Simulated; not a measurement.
# LiFeO2, B3LYP: a self-consistent calculation at fixed positions

Program: an electronic-structure code (development build), plane waves with its own PAW datasets. The cell is a known structure type with other elements put in, at an estimated volume. It was generated, and needn't be a real material.

## Input

Lengths are in Å, energies in eV and positions fractional. Keys for the starting density, mixing and convergence are left out.

```yaml
crystal:
  lattice:
    - [1.35592907, 2.34853773, 0.0]
    - [-1.35592907, 2.34853773, 0.0]
    - [0.0, -1.56568852, 4.58901027]
  atoms:
    - { symbol: Li, position: [0.0, 0.0, 0.0] }
    - { symbol: Fe, position: [0.5, 0.5, 0.5], spin: 4.0 }
    - { symbol: O, position: [0.2375, 0.2375, 0.7125] }
    - { symbol: O, position: [0.7625, 0.7625, 0.2875] }
kpoints:
  mp_grid: { grid: [5, 5, 2], shift: [0, 0, 0] }
magnetization:
  spin_polarized: true
scf:
  occupations: { method: fermi_dirac, width: 0.0167 }
hamiltonian:
  pseudopotentials: { kind: paw }
  xc: b3lyp
basis:
  ecutwfc: 420
```

## Result

The hybrid ran on the mesh above. Its free energy and density were then corrected to a 8×8×4 mesh, by adding the change that a BLYP run showed between the two meshes.

- Free energy: -5831.8457 eV per cell, -1457.9614 eV per atom (its zero depends on the PAW datasets)
- Valence electrons: 31
- k-points at the start of the run: 18
- Spin: collinear
- Total spin moment of the cell: about 1.0 μB

Electrons near each atom are the smooth valence density's integral over a sphere (radii in Å: Li 1.40, Fe 1.40, O 0.95). The spheres may overlap, only waves up to 11 Å⁻¹ are summed, and the values aren't ionic charges. The spin moments are the program's own, from other spheres that don't overlap.

| Atom | Electrons | Spin moment, μB |
|---|---|---|
| Li 1 | 3.77 | 0.00 |
| Fe 2 | 17.98 | 0.87 |
| O 3 | 5.94 | 0.01 |
| O 4 | 5.94 | 0.01 |

Long-wave Fourier components of the smooth valence density, as its integral over the cell times exp(-iG·r), in electrons:

| h k l | d, Å | Re | Im |
|---|---|---|---|
| 0 0 1 | 4.589 | -13.7 | 0.00 |
| 1 0 0 | 2.315 | -7.34 | 0.00 |
| 0 1 0 | 2.315 | -7.34 | 0.00 |
| 1 1 -1 | 2.315 | -7.34 | 0.00 |
| 0 0 2 | 2.295 | 4.67 | 0.00 |
| 1 0 -1 | 2.223 | 3.89 | 0.00 |
| 0 1 -1 | 2.223 | 3.89 | 0.00 |
| 1 1 0 | 2.223 | 3.89 | 0.00 |
| 1 0 1 | 1.940 | 15.3 | 0.00 |
| 0 1 1 | 1.940 | 15.3 | 0.00 |
| 1 1 -2 | 1.940 | 15.3 | 0.00 |
| 1 0 -2 | 1.787 | -4.17 | 0.00 |
| 0 1 -2 | 1.787 | -4.17 | 0.00 |
| 1 1 1 | 1.787 | -4.17 | 0.00 |

This state isn't known to be the ground state. A hybrid can settle in a wrong state on a partly filled d or f shell, so these values are doubtful.
